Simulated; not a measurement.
# F3Pb2, a composed functional: a self-consistent calculation at fixed positions

Program: an electronic-structure code (development build), plane waves with its own PAW datasets. The cell is a crystal's, with a point defect. It was generated, and needn't be a real material.

## Input

Lengths are in Å, energies in eV and positions fractional. Keys for the starting density, mixing and convergence are left out.

```yaml
crystal:
  lattice:
    - [-2.873827, 0.036032, 2.816908]
    - [2.910335, -0.063436, 2.853416]
    - [-0.099468, 6.076497, -0.027404]
  atoms:
    - { symbol: F, position: [0.948423, 0.497171, 0.222924] }
    - { symbol: F, position: [0.011687, 0.538504, 0.730664] }
    - { symbol: F, position: [0.470043, 0.991747, 0.239869] }
    - { symbol: Pb, position: [0.968591, 0.045435, 0.02349] }
    - { symbol: Pb, position: [0.473637, 0.452653, 0.494351] }
kpoints:
  mp_grid: { grid: [5, 5, 3], shift: [0.0, 0.0, 0.0] }
magnetization:
  spin_polarized: false
scf:
  occupations: { method: cold, width: 0.1495 }
  lower_state_search: "off"
hamiltonian:
  pseudopotentials: { kind: paw }
  xc: { exchange: r2scan, correlation: pbesol }
basis:
  ecutwfc: 500
```

## Result

- Free energy: -26305.7942 eV per cell, -5261.1588 eV per atom (its zero depends on the PAW datasets)
- Energy extrapolated to zero smearing: -26305.7947 eV per cell
- Valence electrons: 49
- k-points at the start of the run: 38
- Spin: not polarised

Electrons near each atom are the smooth valence density's integral over a sphere (radii in Å: F 0.96, Pb 1.40). The spheres may overlap, only waves up to 11 Å⁻¹ are summed, and the values aren't ionic charges.

| Atom | Electrons |
|---|---|
| F 1 | 6.76 |
| F 2 | 6.72 |
| F 3 | 6.74 |
| Pb 4 | 11.83 |
| Pb 5 | 11.80 |

Long-wave Fourier components of the smooth valence density, as its integral over the cell times exp(-iG·r), in electrons:

| h k l | d, Å | Re | Im |
|---|---|---|---|
| 0 0 1 | 6.074 | 0.56 | -8.57 |
| 0 1 0 | 4.074 | -5.89 | -3.70 |
| 1 0 0 | 4.023 | 5.81 | 0.65 |
| 0 1 -1 | 3.431 | 17.7 | 6.48 |
| 1 0 1 | 3.380 | 17.6 | 8.45 |
| 0 1 1 | 3.337 | 14.2 | -6.54 |
| 1 0 -1 | 3.328 | 14.7 | -1.93 |
| 0 0 2 | 3.037 | -1.32 | -5.56 |
| 1 -1 0 | 2.891 | -2.48 | -0.93 |
| 1 1 0 | 2.835 | -2.11 | 1.13 |
| 1 -1 1 | 2.645 | -2.20 | 7.43 |
| 1 1 -1 | 2.578 | 4.49 | -7.58 |
| 1 -1 -1 | 2.577 | -0.28 | -0.21 |
| 1 1 1 | 2.560 | -4.35 | -0.22 |

This state isn't known to be the ground state.
